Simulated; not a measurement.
# Cu2Sn2Ce2, r2SCAN +U with spin-orbit coupling: a self-consistent calculation at fixed positions

Program: an electronic-structure code (development build), plane waves with its own PAW datasets. The cell is a crystal's, with a point defect. It was generated, and needn't be a real material.

## Input

Lengths are in Å, energies in eV and positions fractional. Keys for the starting density, mixing and convergence are left out.

```yaml
crystal:
  lattice:
    - [2.343039, 3.964211, -0.010832]
    - [-2.374681, 3.982479, -0.000132]
    - [-0.018363, -0.010863, 7.93631]
  atoms:
    - { symbol: Cu, position: [0.335639, 0.321234, 0.241833], spin: 1, spin_axis: [0.50882, 0.86087, -0.00235] }
    - { symbol: Sn, position: [0.666464, 0.664424, 0.738155] }
    - { symbol: Ce, position: [0.982334, 0.995393, 0.998292], spin: 1, spin_axis: [0.50882, 0.86087, -0.00235] }
    - { symbol: Ce, position: [0.981023, 0.980349, 0.492541], spin: 1, spin_axis: [0.50882, 0.86087, -0.00235] }
    - { symbol: Cu, position: [0.311861, 0.347155, 0.753597], spin: 1, spin_axis: [0.50882, 0.86087, -0.00235] }
    - { symbol: Sn, position: [0.660892, 0.679061, 0.250089] }
kpoints:
  mp_grid: { grid: [5, 5, 3], shift: [0.0, 0.5, 0.5] }
magnetization:
  noncollinear: true
  spin_orbit: true
scf:
  occupations: { method: methfessel_paxton, width: 0.139 }
hamiltonian:
  pseudopotentials: { kind: paw_fr }
  xc: r2scan
  hubbard:
    projectors: all-electron-ortho-atomic
    sites:
      - { species: Ce, l: f, u_eff: 4.13 }
      - { species: Cu, l: d, u_eff: 6.98 }
basis:
  ecutwfc: 500
```

## Result

- Free energy: -38467.2890 eV per cell, -6411.2148 eV per atom (its zero depends on the PAW datasets)
- Energy extrapolated to zero smearing: -38467.2882 eV per cell
- Valence electrons: 90
- k-points at the start of the run: 75
- Spin: spinor wavefunctions
- Total spin moment of the cell: about (1.6, 2.7, 0.0) μB

Electrons near each atom are the smooth valence density's integral over a sphere (radii in Å: Cu 1.40, Sn 1.40, Ce 1.40). The spheres may overlap, only waves up to 11 Å⁻¹ are summed, and the values aren't ionic charges. The spin moments are the program's own, under a smooth weight round each atom that overlaps its neighbours', so an atom can show some of a neighbour's spin and they needn't add up to the total.

| Atom | Electrons | Spin moment (x, y, z), μB |
|---|---|---|
| Cu 1 | 18.53 | 0.02, 0.03, 0.00 |
| Sn 2 | 12.42 | 0.00, 0.00, 0.00 |
| Ce 3 | 9.22 | 0.52, 0.88, 0.00 |
| Ce 4 | 9.24 | 0.51, 0.87, 0.00 |
| Cu 5 | 18.51 | 0.02, 0.03, 0.00 |
| Sn 6 | 12.44 | 0.00, 0.00, 0.00 |

Eigenvalues of the Hubbard occupation matrices (spin and orbital together):

- Cu 1 3d: 0.98 0.98 0.98 0.98 0.99 0.99 0.99 0.99 0.99 0.99
- Ce 3 4f: 0.00 0.00 0.00 0.00 0.00 0.00 0.00 0.01 0.01 0.01 0.01 0.01 0.01 0.99
- Ce 4 4f: 0.00 0.00 0.00 0.00 0.00 0.00 0.01 0.01 0.01 0.01 0.01 0.01 0.01 0.99
- Cu 5 3d: 0.98 0.98 0.98 0.98 0.99 0.99 0.99 0.99 0.99 0.99

Long-wave Fourier components of the smooth valence density, as its integral over the cell times exp(-iG·r), in electrons:

| h k l | d, Å | Re | Im |
|---|---|---|---|
| 0 0 1 | 7.936 | 0.40 | -0.38 |
| 0 1 0 | 4.071 | -12.6 | -9.10 |
| 1 0 0 | 4.043 | -11.7 | -10.1 |
| 1 1 0 | 3.973 | -15.1 | 12.4 |
| 0 0 2 | 3.968 | -39.2 | -1.65 |
| 0 1 1 | 3.626 | -0.96 | -5.41 |
| 0 1 -1 | 3.618 | 0.64 | 0.99 |
| 1 0 -1 | 3.610 | -1.16 | -3.88 |
| 1 0 1 | 3.594 | 0.76 | 0.48 |
| 1 1 -1 | 3.557 | -0.35 | 0.57 |
| 1 1 1 | 3.549 | -0.01 | 1.43 |
| 0 1 2 | 2.845 | 29.9 | 12.9 |
| 1 0 -2 | 2.840 | 28.5 | 11.6 |
| 0 1 -2 | 2.838 | 29.6 | 10.2 |

This state isn't known to be the ground state. An open f shell has many self-consistent states, and a run often ends in a higher one.
